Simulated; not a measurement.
# AlTiCu2, a composed functional: a self-consistent calculation at fixed positions

Program: an electronic-structure code (development build), plane waves with its own PAW datasets. The cell is strained, with displaced atoms. It was generated, and needn't be a real material.

## Input

Lengths are in Å, energies in eV and positions fractional. Keys for the starting density, mixing and convergence are left out.

```yaml
crystal:
  lattice:
    - [0.068189, 3.049175, 3.080904]
    - [3.027861, 0.076645, 3.072448]
    - [3.054378, 3.067235, 0.050128]
  atoms:
    - { symbol: Al, position: [0.023717, 0.006975, 0.047319] }
    - { symbol: Ti, position: [0.442881, 0.525702, 0.516972] }
    - { symbol: Cu, position: [0.27845, 0.216493, 0.311345] }
    - { symbol: Cu, position: [0.722428, 0.733673, 0.766994] }
kpoints:
  mp_grid: { grid: [3, 3, 3], shift: [0, 0, 0] }
magnetization:
  spin_polarized: false
scf:
  occupations: { method: cold, width: 0.0448 }
hamiltonian:
  pseudopotentials: { kind: paw }
  xc: { exchange: pbe, correlation: pbe, exx: { coeff: 0.083 } }
basis:
  ecutwfc: 420
```

## Result

The hybrid ran on the mesh above. Its free energy and density were then corrected to a 5×5×5 mesh, by adding the change that a PBE run showed between the two meshes.

- Free energy: -16287.5654 eV per cell, -4071.8913 eV per atom (its zero depends on the PAW datasets)
- Valence electrons: 53
- k-points at the start of the run: 14
- Spin: not polarised

Electrons near each atom are the smooth valence density's integral over a sphere (radii in Å: Al 1.40, Ti 1.40, Cu 1.40). The spheres may overlap, only waves up to 11 Å⁻¹ are summed, and the values aren't ionic charges.

| Atom | Electrons |
|---|---|
| Al 1 | 2.41 |
| Ti 2 | 11.00 |
| Cu 3 | 18.89 |
| Cu 4 | 18.90 |

Long-wave Fourier components of the smooth valence density, as the integral over the cell of the density times exp(-iG·r), in electrons:

| h k l | d, Å | Re | Im |
|---|---|---|---|
| 1 1 1 | 3.569 | 0.67 | -2.00 |
| 0 0 1 | 3.492 | -11.4 | 1.63 |
| 1 0 0 | 3.463 | -12.1 | -2.99 |
| 0 1 0 | 3.450 | -5.42 | 1.55 |
| 1 1 0 | 3.051 | -21.1 | -3.14 |
| 1 0 1 | 3.018 | -19.4 | 8.50 |
| 0 1 1 | 3.006 | -21.5 | 0.48 |
| 2 1 1 | 2.166 | 26.4 | 0.23 |
| 1 1 2 | 2.164 | 26.1 | -7.40 |
| 1 2 1 | 2.156 | 28.5 | 1.17 |
| 1 0 -1 | 2.127 | 27.6 | 8.02 |
| 0 1 -1 | 2.126 | 26.5 | 8.84 |
| 1 -1 0 | 2.097 | 26.9 | -1.13 |
| 2 2 1 | 1.857 | -12.3 | -1.65 |

This state isn't known to be the ground state.
